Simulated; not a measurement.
# Sb6Rh2Zn2Na2, a composed functional: a self-consistent calculation at fixed positions

Program: an electronic-structure code (development build), plane waves with its own PAW datasets. The cell is a stack of two films. It was generated, and needn't be a real material.

## Input

Lengths are in Å, energies in eV and positions fractional. Keys for the starting density, mixing and convergence are left out.

```yaml
crystal:
  lattice:
    - [5.00319, 0.030493, 0.014657]
    - [0.041669, 6.917553, -0.101372]
    - [0.023728, -0.120091, 8.181765]
  atoms:
    - { symbol: Sb, position: [0.088311, 0.591398, 0.311402] }
    - { symbol: Sb, position: [0.67333, 0.845138, 0.266005] }
    - { symbol: Sb, position: [0.547565, 0.380364, 0.121491] }
    - { symbol: Sb, position: [0.167522, 0.082541, 0.076101] }
    - { symbol: Rh, position: [0.845407, 0.243726, 0.329231] }
    - { symbol: Rh, position: [0.345699, 0.721411, 0.101752] }
    - { symbol: Zn, position: [0.630717, 0.216066, 0.858692] }
    - { symbol: Zn, position: [0.12354, 0.1737, 0.592406] }
    - { symbol: Na, position: [0.581858, 0.829338, 0.599607] }
    - { symbol: Na, position: [0.189136, 0.506041, 0.85816] }
    - { symbol: Sb, position: [0.650102, 0.407098, 0.611059] }
    - { symbol: Sb, position: [0.140137, 0.940007, 0.833694] }
kpoints:
  mp_grid: { grid: [4, 3, 3], shift: [0.0, 0.5, 0.5] }
magnetization:
  spin_polarized: false
scf:
  occupations: { method: cold, width: 0.0194 }
  lower_state_search: "off"
hamiltonian:
  pseudopotentials: { kind: paw }
  xc: { exchange: b88, correlation: none }
basis:
  ecutwfc: 420
```

## Result

- Free energy: -60816.6431 eV per cell, -5068.0536 eV per atom (its zero depends on the PAW datasets)
- Energy extrapolated to zero smearing: -60816.6428 eV per cell
- Valence electrons: 166
- k-points at the start of the run: 19
- Spin: not polarised

Electrons near each atom are the smooth valence density's integral over a sphere (radii in Å: Sb 1.40, Rh 1.40, Zn 1.40, Na 1.40). The spheres may overlap, only waves up to 11 Å⁻¹ are summed, and the values aren't ionic charges.

| Atom | Electrons |
|---|---|
| Sb 1 | 13.31 |
| Sb 2 | 13.39 |
| Sb 3 | 13.41 |
| Sb 4 | 13.58 |
| Rh 5 | 16.30 |
| Rh 6 | 16.81 |
| Zn 7 | 11.42 |
| Zn 8 | 11.17 |
| Na 9 | 8.34 |
| Na 10 | 8.41 |
| Sb 11 | 13.22 |
| Sb 12 | 13.64 |

Long-wave Fourier components of the smooth valence density, as its integral over the cell times exp(-iG·r), in electrons:

| h k l | d, Å | Re | Im |
|---|---|---|---|
| 0 0 1 | 8.179 | 13.2 | -18.4 |
| 0 1 0 | 6.915 | 0.33 | -13.1 |
| 0 1 -1 | 5.359 | -5.82 | -1.88 |
| 0 1 1 | 5.206 | 19.3 | 15.5 |
| 1 0 0 | 5.003 | -3.92 | -5.10 |
| 1 0 1 | 4.279 | -1.66 | -29.5 |
| 1 0 -1 | 4.256 | -18.4 | -25.5 |
| 0 0 2 | 4.090 | -16.1 | -12.1 |
| 1 1 0 | 4.077 | 31.3 | -14.7 |
| 1 -1 0 | 4.030 | -8.80 | 2.14 |
| 1 1 -1 | 3.667 | 17.7 | 6.24 |
| 1 -1 1 | 3.647 | 19.4 | -1.98 |
| 1 1 1 | 3.631 | 21.5 | 12.5 |
| 1 -1 -1 | 3.584 | -20.2 | -22.9 |

This state isn't known to be the ground state.
